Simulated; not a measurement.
# RhSn3Zr, a composed functional: a self-consistent calculation at fixed positions

Program: an electronic-structure code (development build), plane waves with its own PAW datasets. The cell is a known structure type with other elements put in, at an estimated volume. It was generated, and needn't be a real material.

## Input

Lengths are in Å, energies in eV and positions fractional. Keys for the starting density, mixing and convergence are left out.

```yaml
crystal:
  lattice:
    - [3.458404, 3.462514, 0.0]
    - [3.458404, -3.462514, 0.0]
    - [0.0, 0.0, -4.854683]
  atoms:
    - { symbol: Rh, position: [0.0, 0.0, 0.0] }
    - { symbol: Sn, position: [0.482, 0.038, 0.5] }
    - { symbol: Sn, position: [0.962, 0.518, 0.5] }
    - { symbol: Sn, position: [0.48, 0.52, 0.0] }
    - { symbol: Zr, position: [0.469, 0.531, 0.5] }
kpoints:
  mp_grid: { grid: [2, 2, 2], shift: [0, 0, 0] }
magnetization:
  spin_polarized: false
scf:
  occupations: { method: fermi_dirac }
hamiltonian:
  pseudopotentials: { kind: paw }
  xc: { preset: r2scan0, exx: 0.289 }
basis:
  ecutwfc: 500
```

## Result

The hybrid ran on the mesh above. Its free energy and density were then corrected to a 4×4×4 mesh, by adding the change that an r2SCAN run showed between the two meshes.

- Free energy: -28714.9809 eV per cell, -5742.9962 eV per atom (its zero depends on the PAW datasets)
- Valence electrons: 71
- k-points at the start of the run: 6
- Spin: not polarised

Electrons near each atom are the smooth valence density's integral over a sphere (radii in Å: Rh 1.40, Sn 1.40, Zr 1.40). The spheres may overlap, only waves up to 11 Å⁻¹ are summed, and the values aren't ionic charges.

| Atom | Electrons |
|---|---|
| Rh 1 | 15.87 |
| Sn 2 | 12.52 |
| Sn 3 | 12.52 |
| Sn 4 | 12.52 |
| Zr 5 | 11.30 |

Long-wave Fourier components of the smooth valence density, as its integral over the cell times exp(-iG·r), in electrons:

| h k l | d, Å | Re | Im |
|---|---|---|---|
| 0 1 0 | 4.894 | -5.95 | 1.77 |
| 1 0 0 | 4.894 | -5.95 | -1.77 |
| 0 0 1 | 4.855 | -5.99 | 0.00 |
| 1 -1 0 | 3.462 | 10.3 | -1.43 |
| 1 1 0 | 3.458 | 10.1 | 0.00 |
| 0 1 1 | 3.446 | 10.1 | 0.95 |
| 0 1 -1 | 3.446 | 10.1 | 0.95 |
| 1 0 1 | 3.446 | 10.1 | -0.95 |
| 1 0 -1 | 3.446 | 10.1 | -0.95 |
| 1 -1 1 | 2.819 | 26.9 | 5.09 |
| 1 -1 -1 | 2.819 | 26.9 | 5.09 |
| 1 1 1 | 2.817 | 27.6 | 0.00 |
| 1 1 -1 | 2.817 | 27.6 | 0.00 |
| 0 2 0 | 2.447 | 31.9 | -7.81 |

This state isn't known to be the ground state.
